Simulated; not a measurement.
# O7Bi4Li4, PBE: a self-consistent calculation at fixed positions

Program: an electronic-structure code (development build), plane waves with its own PAW datasets. The cell is a crystal's, with a point defect. It was generated, and needn't be a real material.

## Input

Lengths are in Å, energies in eV and positions fractional. Keys for the starting density, mixing and convergence are left out.

```yaml
crystal:
  lattice:
    - [0.027724, 0.029414, 4.95852]
    - [0.021223, -5.258829, -0.030661]
    - [9.073912, 2.577943, -2.413867]
  atoms:
    - { symbol: O, position: [0.090385, 0.324842, 0.183842] }
    - { symbol: O, position: [0.878101, 0.676806, 0.821715] }
    - { symbol: O, position: [0.61684, 0.868991, 0.177834] }
    - { symbol: O, position: [0.391076, 0.097924, 0.810079] }
    - { symbol: O, position: [0.179677, 0.927158, 0.41402] }
    - { symbol: O, position: [0.707783, 0.464588, 0.426411] }
    - { symbol: O, position: [0.298183, 0.505883, 0.56885] }
    - { symbol: Bi, position: [0.103301, 0.858932, 0.163015] }
    - { symbol: Bi, position: [0.920188, 0.113849, 0.805978] }
    - { symbol: Bi, position: [0.574485, 0.325134, 0.186852] }
    - { symbol: Bi, position: [0.390504, 0.705272, 0.823922] }
    - { symbol: Li, position: [0.510026, 0.241319, 0.507514] }
    - { symbol: Li, position: [0.977819, 0.762751, 0.495847] }
    - { symbol: Li, position: [0.509908, 0.751274, 0.494819] }
    - { symbol: Li, position: [0.975786, 0.24781, 0.508518] }
kpoints:
  mp_grid: { grid: [4, 4, 2], shift: [0.5, 0.0, 0.5] }
magnetization:
  spin_polarized: false
scf:
  occupations: { method: fermi_dirac }
  lower_state_search: "off"
hamiltonian:
  pseudopotentials: { kind: paw }
  xc: pbe
basis:
  ecutwfc: 420
```

## Result

- Free energy: -54376.5455 eV per cell, -3625.1030 eV per atom (its zero depends on the PAW datasets)
- Energy extrapolated to zero smearing: -54376.5083 eV per cell
- Valence electrons: 114
- k-points at the start of the run: 16
- Spin: not polarised

Electrons near each atom are the smooth valence density's integral over a sphere (radii in Å: O 0.95, Bi 1.40, Li 1.40). The spheres may overlap, only waves up to 11 Å⁻¹ are summed, and the values aren't ionic charges.

| Atom | Electrons |
|---|---|
| O 1 | 5.50 |
| O 2 | 5.51 |
| O 3 | 5.51 |
| O 4 | 5.59 |
| O 5 | 5.61 |
| O 6 | 5.66 |
| O 7 | 5.58 |
| Bi 8 | 12.56 |
| Bi 9 | 12.72 |
| Bi 10 | 12.63 |
| Bi 11 | 12.71 |
| Li 12 | 3.53 |
| Li 13 | 3.73 |
| Li 14 | 3.47 |
| Li 15 | 3.35 |

Long-wave Fourier components of the smooth valence density, as its integral over the cell times exp(-iG·r), in electrons:

| h k l | d, Å | Re | Im |
|---|---|---|---|
| 0 0 1 | 9.098 | 6.12 | -2.17 |
| 0 1 0 | 5.063 | 5.08 | 4.38 |
| 0 1 -1 | 5.041 | 15.7 | 0.15 |
| 1 0 0 | 4.797 | -0.23 | -6.36 |
| 1 0 -1 | 4.770 | -1.14 | 0.44 |
| 0 0 2 | 4.549 | -22.8 | 2.85 |
| 0 1 1 | 3.989 | 3.82 | 4.11 |
| 0 1 -2 | 3.957 | -3.44 | -1.80 |
| 1 0 1 | 3.860 | 3.54 | 2.10 |
| 1 0 -2 | 3.818 | 3.33 | -2.87 |
| 1 -1 0 | 3.629 | 2.06 | -5.91 |
| 1 1 -1 | 3.586 | -4.64 | 3.76 |
| 1 -1 1 | 3.374 | -21.4 | 2.81 |
| 1 -1 -1 | 3.368 | 18.6 | 3.44 |

This state isn't known to be the ground state.
